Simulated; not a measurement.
# Mo2K2Rb4F11, r2SCAN: a self-consistent calculation at fixed positions

Program: an electronic-structure code (development build), plane waves with its own PAW datasets. The cell is a crystal's, with a point defect. It was generated, and needn't be a real material.

## Input

Lengths are in Å, energies in eV and positions fractional. Keys for the starting density, mixing and convergence are left out.

```yaml
crystal:
  lattice:
    - [-4.673005, -0.043958, 4.617443]
    - [4.505675, -0.001646, 4.450112]
    - [0.042312, 9.402628, -0.045603]
  atoms:
    - { symbol: Mo, position: [0.999994, 0.996463, 0.99881] }
    - { symbol: Mo, position: [0.500944, 0.49824, 0.497205] }
    - { symbol: K, position: [0.002615, 0.999705, 0.495952] }
    - { symbol: K, position: [0.500581, 0.498064, 0.006555] }
    - { symbol: Rb, position: [0.001425, 0.498137, 0.242558] }
    - { symbol: Rb, position: [0.492174, 0.998811, 0.748531] }
    - { symbol: Rb, position: [0.996325, 0.492123, 0.752157] }
    - { symbol: Rb, position: [0.491031, 0.001422, 0.24541] }
    - { symbol: F, position: [0.273968, 0.729858, 0.497647] }
    - { symbol: F, position: [0.770403, 0.225716, 0.002859] }
    - { symbol: F, position: [0.007082, 0.998956, 0.2297] }
    - { symbol: F, position: [0.493083, 0.503011, 0.724949] }
    - { symbol: F, position: [0.224009, 0.771765, 0.000842] }
    - { symbol: F, position: [0.722934, 0.274356, 0.498597] }
    - { symbol: F, position: [0.002746, 0.992613, 0.762395] }
    - { symbol: F, position: [0.490131, 0.497887, 0.280082] }
    - { symbol: F, position: [0.225173, 0.237393, 0.999087] }
    - { symbol: F, position: [0.27135, 0.267766, 0.496495] }
    - { symbol: F, position: [0.766074, 0.768343, 0.995912] }
kpoints:
  mp_grid: { grid: [3, 3, 2], shift: [0.0, 0.5, 0.5] }
magnetization:
  spin_polarized: false
scf:
  occupations: { method: fermi_dirac }
  lower_state_search: "off"
hamiltonian:
  pseudopotentials: { kind: paw }
  xc: r2scan
basis:
  ecutwfc: 500
```

## Result

- Free energy: -35054.9691 eV per cell, -1844.9984 eV per atom (its zero depends on the PAW datasets)
- Energy extrapolated to zero smearing: -35054.5789 eV per cell
- Valence electrons: 159
- k-points at the start of the run: 9
- Spin: not polarised

Electrons near each atom are the smooth valence density's integral over a sphere (radii in Å: Mo 1.40, K 1.40, Rb 1.40, F 0.96). The spheres may overlap, only waves up to 11 Å⁻¹ are summed, and the values aren't ionic charges.

| Atom | Electrons |
|---|---|
| Mo 1 | 12.49 |
| Mo 2 | 12.57 |
| K 3 | 7.91 |
| K 4 | 7.93 |
| Rb 5 | 7.43 |
| Rb 6 | 7.43 |
| Rb 7 | 7.43 |
| Rb 8 | 7.44 |
| F 9 | 6.72 |
| F 10 | 6.72 |
| F 11 | 6.71 |
| F 12 | 6.71 |
| F 13 | 6.73 |
| F 14 | 6.73 |
| F 15 | 6.70 |
| F 16 | 6.73 |
| F 17 | 6.72 |
| F 18 | 6.73 |
| F 19 | 6.73 |

Long-wave Fourier components of the smooth valence density, as its integral over the cell times exp(-iG·r), in electrons:

| h k l | d, Å | Re | Im |
|---|---|---|---|
| 0 0 1 | 9.402 | 6.57 | -0.80 |
| 1 0 0 | 6.569 | 0.62 | -8.53 |
| 0 1 0 | 6.332 | 0.66 | -6.66 |
| 1 0 -1 | 5.419 | 19.4 | 6.44 |
| 1 0 1 | 5.351 | 17.7 | 7.26 |
| 0 1 -1 | 5.254 | 17.6 | 6.35 |
| 0 1 1 | 5.251 | 16.2 | 7.13 |
| 0 0 2 | 4.701 | 30.2 | -0.15 |
| 1 -1 0 | 4.587 | 30.3 | -0.91 |
| 1 1 0 | 4.531 | 42.3 | 1.35 |
| 1 -1 -1 | 4.137 | 4.99 | 0.68 |
| 1 -1 1 | 4.108 | 4.67 | 0.47 |
| 1 1 -1 | 4.098 | -7.77 | -0.23 |
| 1 1 1 | 4.067 | -7.04 | -1.77 |

This state isn't known to be the ground state.
